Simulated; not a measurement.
# Mg2F6P2, PBEsol: a self-consistent calculation at fixed positions

Program: an electronic-structure code (development build), plane waves with its own PAW datasets. The cell is a known structure type with other elements put in, at an estimated volume. It was generated, and needn't be a real material.

## Input

Lengths are in Å, energies in eV and positions fractional. Keys for the starting density, mixing and convergence are left out.

```yaml
crystal:
  lattice:
    - [5.429915, 0.0, 0.0]
    - [-2.714958, 4.702448, 0.0]
    - [0.0, -3.134962, 5.707457]
  atoms:
    - { symbol: Mg, position: [0.16788, 0.33576, 0.50364] }
    - { symbol: Mg, position: [0.83212, 0.66424, 0.49636] }
    - { symbol: F, position: [0.41104, 0.15724, 0.24522] }
    - { symbol: F, position: [0.08798, 0.49902, 0.24522] }
    - { symbol: F, position: [0.7462, 0.83418, 0.24522] }
    - { symbol: F, position: [0.58896, 0.84276, 0.75478] }
    - { symbol: F, position: [0.91202, 0.50098, 0.75478] }
    - { symbol: F, position: [0.2538, 0.16582, 0.75478] }
    - { symbol: P, position: [0.44516, 0.89032, 0.33548] }
    - { symbol: P, position: [0.55484, 0.10968, 0.66452] }
kpoints:
  mp_grid: { grid: [4, 5, 3], shift: [0.5, 0.0, 0.5] }
magnetization:
  spin_polarized: false
scf:
  occupations: { method: fermi_dirac }
  lower_state_search: "off"
hamiltonian:
  pseudopotentials: { kind: paw }
  xc: pbesol
basis:
  ecutwfc: 420
```

## Result

- Free energy: -10104.4269 eV per cell, -1010.4427 eV per atom (its zero depends on the PAW datasets)
- Energy extrapolated to zero smearing: -10104.3506 eV per cell
- Valence electrons: 72
- k-points at the start of the run: 30
- Spin: not polarised

Electrons near each atom are the smooth valence density's integral over a sphere (radii in Å: Mg 1.40, F 0.96, P 1.39). The spheres may overlap, only waves up to 11 Å⁻¹ are summed, and the values aren't ionic charges.

| Atom | Electrons |
|---|---|
| Mg 1 | 8.76 |
| Mg 2 | 8.76 |
| F 3 | 6.69 |
| F 4 | 6.69 |
| F 5 | 6.69 |
| F 6 | 6.69 |
| F 7 | 6.69 |
| F 8 | 6.69 |
| P 9 | 5.73 |
| P 10 | 5.73 |

Long-wave Fourier components of the smooth valence density, as its integral over the cell times exp(-iG·r), in electrons:

| h k l | d, Å | Re | Im |
|---|---|---|---|
| 0 0 1 | 5.707 | -19.8 | 0.00 |
| 0 1 -1 | 4.535 | 1.97 | 0.00 |
| 1 0 0 | 4.535 | 1.97 | 0.00 |
| 1 -1 0 | 4.535 | 1.97 | 0.00 |
| 0 1 0 | 4.122 | -2.99 | 0.00 |
| 1 0 -1 | 4.122 | -2.99 | 0.00 |
| 1 -1 1 | 4.122 | -2.99 | 0.00 |
| 1 0 1 | 3.166 | -6.33 | 0.00 |
| 1 -1 -1 | 3.166 | -6.33 | 0.00 |
| 0 1 -2 | 3.166 | -6.33 | 0.00 |
| 0 0 2 | 2.854 | -18.6 | 0.00 |
| 0 1 1 | 2.768 | 7.49 | 0.00 |
| 1 0 -2 | 2.768 | 7.49 | 0.00 |
| 1 -1 2 | 2.768 | 7.49 | 0.00 |

This state isn't known to be the ground state.
